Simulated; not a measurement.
# Bi2Ag2Br2S4, PBEsol: a self-consistent calculation at fixed positions

Program: an electronic-structure code (development build), plane waves with its own PAW datasets. The cell is a known structure type with other elements put in, at an estimated volume. It was generated, and needn't be a real material.

## Input

Lengths are in Å, energies in eV and positions fractional. Keys for the starting density, mixing and convergence are left out.

```yaml
crystal:
  lattice:
    - [0.0, 3.93322, 0.0]
    - [6.361092, -1.96661, 0.0]
    - [0.175456, 0.0, -9.394172]
  atoms:
    - { symbol: Bi, position: [0.28313, 0.56626, 0.30409] }
    - { symbol: Bi, position: [0.71687, 0.43374, 0.69591] }
    - { symbol: Ag, position: [0.0, 0.0, 0.5] }
    - { symbol: Ag, position: [0.0, 0.0, 0.0] }
    - { symbol: Br, position: [0.63792, 0.27584, 0.0724] }
    - { symbol: Br, position: [0.36208, 0.72416, 0.9276] }
    - { symbol: S, position: [0.9196, 0.8392, 0.2559] }
    - { symbol: S, position: [0.0804, 0.1608, 0.7441] }
    - { symbol: S, position: [0.3567, 0.7134, 0.5534] }
    - { symbol: S, position: [0.6433, 0.2866, 0.4466] }
kpoints:
  mp_grid: { grid: [5, 3, 2], shift: [0.0, 0.5, 0.5] }
magnetization:
  spin_polarized: false
scf:
  occupations: { method: fermi_dirac }
  lower_state_search: "off"
hamiltonian:
  pseudopotentials: { kind: paw }
  xc: pbesol
total_charge: 1
basis:
  ecutwfc: 420
```

## Result

- Free energy: -48551.6228 eV per cell, -4855.1623 eV per atom (its zero depends on the PAW datasets)
- Energy extrapolated to zero smearing: -48551.5068 eV per cell
- Valence electrons: 105
- k-points at the start of the run: 15
- Spin: not polarised

Electrons near each atom are the smooth valence density's integral over a sphere (radii in Å: Bi 1.40, Ag 1.40, Br 1.40, S 1.32). The spheres may overlap, only waves up to 11 Å⁻¹ are summed, and the values aren't ionic charges.

| Atom | Electrons |
|---|---|
| Bi 1 | 12.68 |
| Bi 2 | 12.68 |
| Ag 3 | 17.93 |
| Ag 4 | 17.90 |
| Br 5 | 5.95 |
| Br 6 | 5.95 |
| S 7 | 5.19 |
| S 8 | 5.19 |
| S 9 | 5.19 |
| S 10 | 5.19 |

Long-wave Fourier components of the smooth valence density, as its integral over the cell times exp(-iG·r), in electrons:

| h k l | d, Å | Re | Im |
|---|---|---|---|
| 0 0 1 | 9.394 | -8.47 | 0.00 |
| 0 1 0 | 6.360 | 12.4 | 0.00 |
| 0 1 1 | 5.313 | 16.5 | 0.00 |
| 0 1 -1 | 5.221 | -1.73 | 0.00 |
| 0 0 2 | 4.697 | 18.6 | 0.00 |
| 0 1 2 | 3.812 | 29.5 | 0.00 |
| 1 0 0 | 3.758 | 21.4 | 0.00 |
| 1 -1 0 | 3.758 | 21.4 | 0.00 |
| 0 1 -2 | 3.745 | 43.7 | 0.00 |
| 1 0 1 | 3.496 | -8.85 | 0.00 |
| 1 -1 -1 | 3.496 | -8.85 | 0.00 |
| 1 0 -1 | 3.482 | 10.0 | 0.00 |
| 1 -1 1 | 3.482 | 10.0 | 0.00 |
| 0 2 0 | 3.180 | 23.9 | 0.00 |

This state isn't known to be the ground state.
